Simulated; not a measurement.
# ZnHO6Sr2, a composed functional: a self-consistent calculation at fixed positions

Program: an electronic-structure code (development build), plane waves with its own PAW datasets. The cell is a known structure type with other elements put in, at an estimated volume. It was generated, and needn't be a real material.

## Input

Lengths are in Å, energies in eV and positions fractional. Keys for the starting density, mixing and convergence are left out.

```yaml
crystal:
  lattice:
    - [0.0, 3.873876, 3.873876]
    - [3.873876, 0.0, 3.873876]
    - [3.873876, 3.873876, 0.0]
  atoms:
    - { symbol: Zn, position: [0.5, 0.5, 0.5] }
    - { symbol: H, position: [0.0, 0.0, 0.0] }
    - { symbol: O, position: [0.725, 0.275, 0.275] }
    - { symbol: O, position: [0.275, 0.725, 0.275] }
    - { symbol: O, position: [0.275, 0.725, 0.725] }
    - { symbol: O, position: [0.725, 0.275, 0.725] }
    - { symbol: O, position: [0.275, 0.275, 0.725] }
    - { symbol: O, position: [0.725, 0.725, 0.275] }
    - { symbol: Sr, position: [0.25, 0.25, 0.25] }
    - { symbol: Sr, position: [0.75, 0.75, 0.75] }
kpoints:
  mp_grid: { grid: [4, 4, 4], shift: [0.0, 0.0, 0.0] }
magnetization:
  spin_polarized: false
scf:
  occupations: { method: fermi_dirac, width: 0.0385 }
  lower_state_search: "off"
hamiltonian:
  pseudopotentials: { kind: paw }
  xc: { exchange: slater, correlation: none }
basis:
  ecutwfc: 420
```

## Result

- Free energy: -13119.2765 eV per cell, -1311.9276 eV per atom (its zero depends on the PAW datasets)
- Energy extrapolated to zero smearing: -13119.2424 eV per cell
- Valence electrons: 69
- k-points at the start of the run: 8
- Spin: not polarised

Electrons near each atom are the smooth valence density's integral over a sphere (radii in Å: Zn 1.40, H 0.66, O 0.95, Sr 1.40). The spheres may overlap, only waves up to 11 Å⁻¹ are summed, and the values aren't ionic charges.

| Atom | Electrons |
|---|---|
| Zn 1 | 15.07 |
| H 2 | 0.31 |
| O 3 | 5.51 |
| O 4 | 5.51 |
| O 5 | 5.51 |
| O 6 | 5.51 |
| O 7 | 5.51 |
| O 8 | 5.51 |
| Sr 9 | 8.01 |
| Sr 10 | 8.01 |

Long-wave Fourier components of the smooth valence density, as its integral over the cell times exp(-iG·r), in electrons:

| h k l | d, Å | Re | Im |
|---|---|---|---|
| 0 0 1 | 4.473 | -14.0 | 0.00 |
| 0 1 0 | 4.473 | -14.0 | 0.00 |
| 1 0 0 | 4.473 | -14.0 | 0.00 |
| 1 1 1 | 4.473 | -14.0 | 0.00 |
| 0 1 1 | 3.874 | 8.33 | 0.00 |
| 1 0 1 | 3.874 | 8.33 | 0.00 |
| 1 1 0 | 3.874 | 8.33 | 0.00 |
| 0 1 -1 | 2.739 | 8.87 | 0.00 |
| 1 0 -1 | 2.739 | 8.87 | 0.00 |
| 1 1 2 | 2.739 | 8.87 | 0.00 |
| 1 2 1 | 2.739 | 8.87 | 0.00 |
| 1 -1 0 | 2.739 | 8.87 | 0.00 |
| 2 1 1 | 2.739 | 8.87 | 0.00 |
| 0 1 2 | 2.336 | -5.70 | 0.00 |

This state isn't known to be the ground state.
